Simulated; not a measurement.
# Ga2H2Sr, r2SCAN: a self-consistent calculation at fixed positions

Program: an electronic-structure code (development build), plane waves with its own PAW datasets. The cell matches entry 4123997 of the Crystallography Open Database, at 1.009 times its volume per atom.

## Input

Lengths are in Å, energies in eV and positions fractional. Keys for the starting density, mixing and convergence are left out.

```yaml
crystal:
  lattice:
    - [2.20285, 3.815445, 0.0]
    - [-2.20285, 3.815445, 0.0]
    - [0.0, 0.0, 4.71237]
  atoms:
    - { symbol: Ga, position: [0.3333, 0.3334, 0.4656] }
    - { symbol: Ga, position: [0.6667, 0.6666, 0.5344] }
    - { symbol: H, position: [0.3333, 0.3334, 0.1067] }
    - { symbol: H, position: [0.6667, 0.6666, 0.8933] }
    - { symbol: Sr, position: [0.0, 0.0, 0.0] }
kpoints:
  mp_grid: { grid: [5, 5, 4], shift: [0.0, 0.0, 0.0] }
magnetization:
  spin_polarized: false
scf:
  occupations: { method: fermi_dirac }
  lower_state_search: "off"
hamiltonian:
  pseudopotentials: { kind: paw }
  xc: r2scan
basis:
  ecutwfc: 500
```

## Result

- Free energy: -11170.0863 eV per cell, -2234.0173 eV per atom (its zero depends on the PAW datasets)
- Energy extrapolated to zero smearing: -11170.0807 eV per cell
- Valence electrons: 38
- k-points at the start of the run: 33
- Spin: not polarised

Electrons near each atom are the smooth valence density's integral over a sphere (radii in Å: Ga 1.40, H 0.66, Sr 1.40). The spheres may overlap, only waves up to 11 Å⁻¹ are summed, and the values aren't ionic charges.

| Atom | Electrons |
|---|---|
| Ga 1 | 12.24 |
| Ga 2 | 12.24 |
| H 3 | 0.68 |
| H 4 | 0.68 |
| Sr 5 | 8.03 |

Long-wave Fourier components of the smooth valence density, as its integral over the cell times exp(-iG·r), in electrons:

| h k l | d, Å | Re | Im |
|---|---|---|---|
| 0 0 1 | 4.712 | -13.4 | 0.00 |
| 0 1 0 | 3.815 | -5.22 | 0.00 |
| 1 0 0 | 3.815 | -5.20 | 0.00 |
| 1 1 0 | 3.815 | -5.20 | 0.00 |
| 0 1 1 | 2.965 | 8.68 | 0.00 |
| 0 1 -1 | 2.965 | 16.9 | 0.00 |
| 1 0 1 | 2.965 | 8.68 | 0.00 |
| 1 0 -1 | 2.965 | 16.9 | 0.00 |
| 1 1 1 | 2.965 | 16.9 | 0.00 |
| 1 1 -1 | 2.965 | 8.68 | 0.00 |
| 0 0 2 | 2.356 | 17.9 | 0.00 |
| 1 2 0 | 2.203 | 18.7 | 0.00 |
| 1 -1 0 | 2.203 | 18.7 | 0.00 |
| 2 1 0 | 2.203 | 18.7 | 0.00 |

This state isn't known to be the ground state.
